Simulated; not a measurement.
# S8Al4Cu4, a composed functional: a self-consistent calculation at fixed positions

Program: an electronic-structure code (development build), plane waves with its own PAW datasets. The cell is a slab in vacuum. It was generated, and needn't be a real material.

## Input

Lengths are in Å, energies in eV and positions fractional. Keys for the starting density, mixing and convergence are left out.

```yaml
crystal:
  lattice:
    - [5.324764, 0.0, 0.0]
    - [-0.069213, 5.293668, 0.0]
    - [0.0, 0.0, 18.732449]
  atoms:
    - { symbol: S, position: [0.700967, 0.70588, 0.24178] }
    - { symbol: S, position: [0.20894, 0.208998, 0.518586] }
    - { symbol: S, position: [0.681232, 0.18776, 0.10353] }
    - { symbol: S, position: [0.190396, 0.682597, 0.383815] }
    - { symbol: S, position: [0.212391, 0.172535, 0.241907] }
    - { symbol: S, position: [0.713215, 0.667264, 0.517639] }
    - { symbol: S, position: [0.220671, 0.693331, 0.108401] }
    - { symbol: S, position: [0.732099, 0.17079, 0.377904] }
    - { symbol: Al, position: [0.42896, 0.434142, 0.037541] }
    - { symbol: Al, position: [0.964865, 0.938249, 0.308709] }
    - { symbol: Al, position: [0.446946, 0.927561, 0.172221] }
    - { symbol: Al, position: [0.966243, 0.431542, 0.451975] }
    - { symbol: Cu, position: [0.938765, 0.934679, 0.037433] }
    - { symbol: Cu, position: [0.483217, 0.437199, 0.308327] }
    - { symbol: Cu, position: [0.949547, 0.439142, 0.17214] }
    - { symbol: Cu, position: [0.495756, 0.914299, 0.447625] }
kpoints:
  mp_grid: { grid: [4, 4, 1], shift: [0.0, 0.5, 0.0] }
magnetization:
  spin_polarized: false
scf:
  occupations: { method: fermi_dirac }
  lower_state_search: "off"
hamiltonian:
  pseudopotentials: { kind: paw }
  xc: { exchange: r2scan, correlation: pbe }
basis:
  ecutwfc: 500
```

## Result

- Free energy: -35938.9706 eV per cell, -2246.1857 eV per atom (its zero depends on the PAW datasets)
- Energy extrapolated to zero smearing: -35938.8332 eV per cell
- Valence electrons: 136
- k-points at the start of the run: 8
- Spin: not polarised

Electrons near each atom are the smooth valence density's integral over a sphere (radii in Å: S 1.32, Al 1.40, Cu 1.40). The spheres may overlap, only waves up to 11 Å⁻¹ are summed, and the values aren't ionic charges.

| Atom | Electrons |
|---|---|
| S 1 | 5.67 |
| S 2 | 5.24 |
| S 3 | 5.60 |
| S 4 | 5.57 |
| S 5 | 5.63 |
| S 6 | 5.29 |
| S 7 | 5.69 |
| S 8 | 5.62 |
| Al 9 | 2.09 |
| Al 10 | 2.63 |
| Al 11 | 2.77 |
| Al 12 | 2.68 |
| Cu 13 | 18.20 |
| Cu 14 | 18.65 |
| Cu 15 | 18.65 |
| Cu 16 | 18.62 |

Long-wave Fourier components of the smooth valence density, as its integral over the cell times exp(-iG·r), in electrons:

| h k l | d, Å | Re | Im |
|---|---|---|---|
| 0 0 1 | 18.732 | -7.64 | -76.9 |
| 0 0 2 | 9.366 | 11.2 | -3.57 |
| 0 0 3 | 6.244 | -6.90 | -21.6 |
| 1 0 0 | 5.324 | -2.06 | 8.78 |
| 0 1 0 | 5.294 | -1.26 | 2.61 |
| 1 0 1 | 5.122 | 43.3 | 11.4 |
| 1 0 -1 | 5.122 | 35.0 | 4.81 |
| 0 1 1 | 5.094 | -5.25 | 15.1 |
| 0 1 -1 | 5.094 | 6.64 | -19.2 |
| 0 0 4 | 4.683 | 10.4 | -3.06 |
| 1 0 2 | 4.629 | 10.9 | -33.1 |
| 1 0 -2 | 4.629 | -2.98 | 39.6 |
| 0 1 2 | 4.609 | 36.5 | 22.8 |
| 0 1 -2 | 4.609 | 42.4 | 14.3 |

This state isn't known to be the ground state.
